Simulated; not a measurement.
# Au2Si2Pd, r2SCAN: a self-consistent calculation at fixed positions

Program: an electronic-structure code (development build), plane waves with its own PAW datasets. The cell is a known structure type with other elements put in, then strained and with its atoms displaced. It was generated, and needn't be a real material.

## Input

Lengths are in Å, energies in eV and positions fractional. Keys for the starting density, mixing and convergence are left out.

```yaml
crystal:
  lattice:
    - [0.014004, 4.050586, 0.027801]
    - [4.0203, 0.014004, -0.005357]
    - [2.023517, 1.999265, -4.745209]
  atoms:
    - { symbol: Au, position: [0.749742, 0.243759, 0.502347] }
    - { symbol: Au, position: [0.252941, 0.75486, 0.490522] }
    - { symbol: Si, position: [0.38491, 0.394184, 0.217609] }
    - { symbol: Si, position: [0.629777, 0.630955, 0.771973] }
    - { symbol: Pd, position: [0.002822, 0.009656, 0.003861] }
kpoints:
  mp_grid: { grid: [5, 5, 4], shift: [0.0, 0.5, 0.0] }
magnetization:
  spin_polarized: false
scf:
  occupations: { method: fermi_dirac, width: 0.1245 }
  lower_state_search: "off"
hamiltonian:
  pseudopotentials: { kind: paw }
  xc: r2scan
basis:
  ecutwfc: 500
```

## Result

- Free energy: -34589.5162 eV per cell, -6917.9032 eV per atom (its zero depends on the PAW datasets)
- Energy extrapolated to zero smearing: -34589.4775 eV per cell
- Valence electrons: 64
- k-points at the start of the run: 51
- Spin: not polarised

Electrons near each atom are the smooth valence density's integral over a sphere (radii in Å: Au 1.40, Si 1.40, Pd 1.40). The spheres may overlap, only waves up to 11 Å⁻¹ are summed, and the values aren't ionic charges.

| Atom | Electrons |
|---|---|
| Au 1 | 18.29 |
| Au 2 | 18.29 |
| Si 3 | 4.02 |
| Si 4 | 4.07 |
| Pd 5 | 17.14 |

Long-wave Fourier components of the smooth valence density, as its integral over the cell times exp(-iG·r), in electrons:

| h k l | d, Å | Re | Im |
|---|---|---|---|
| 0 0 1 | 4.756 | -14.9 | -1.02 |
| 1 0 0 | 3.745 | 10.7 | -0.12 |
| 1 0 1 | 3.708 | 9.91 | -0.54 |
| 0 1 1 | 3.707 | 10.7 | -1.02 |
| 0 1 0 | 3.699 | 11.8 | -0.61 |
| 1 1 1 | 2.863 | -9.37 | -1.76 |
| 1 -1 0 | 2.843 | -9.25 | 0.84 |
| 1 0 -1 | 2.514 | 11.4 | 0.00 |
| 0 1 2 | 2.493 | 9.45 | -1.14 |
| 0 1 -1 | 2.486 | 8.90 | -0.39 |
| 1 0 2 | 2.480 | 11.4 | -0.61 |
| 1 1 0 | 2.462 | 28.8 | -0.83 |
| 1 -1 -1 | 2.453 | 28.8 | -0.02 |
| 1 1 2 | 2.445 | 28.7 | -0.46 |

This state isn't known to be the ground state.
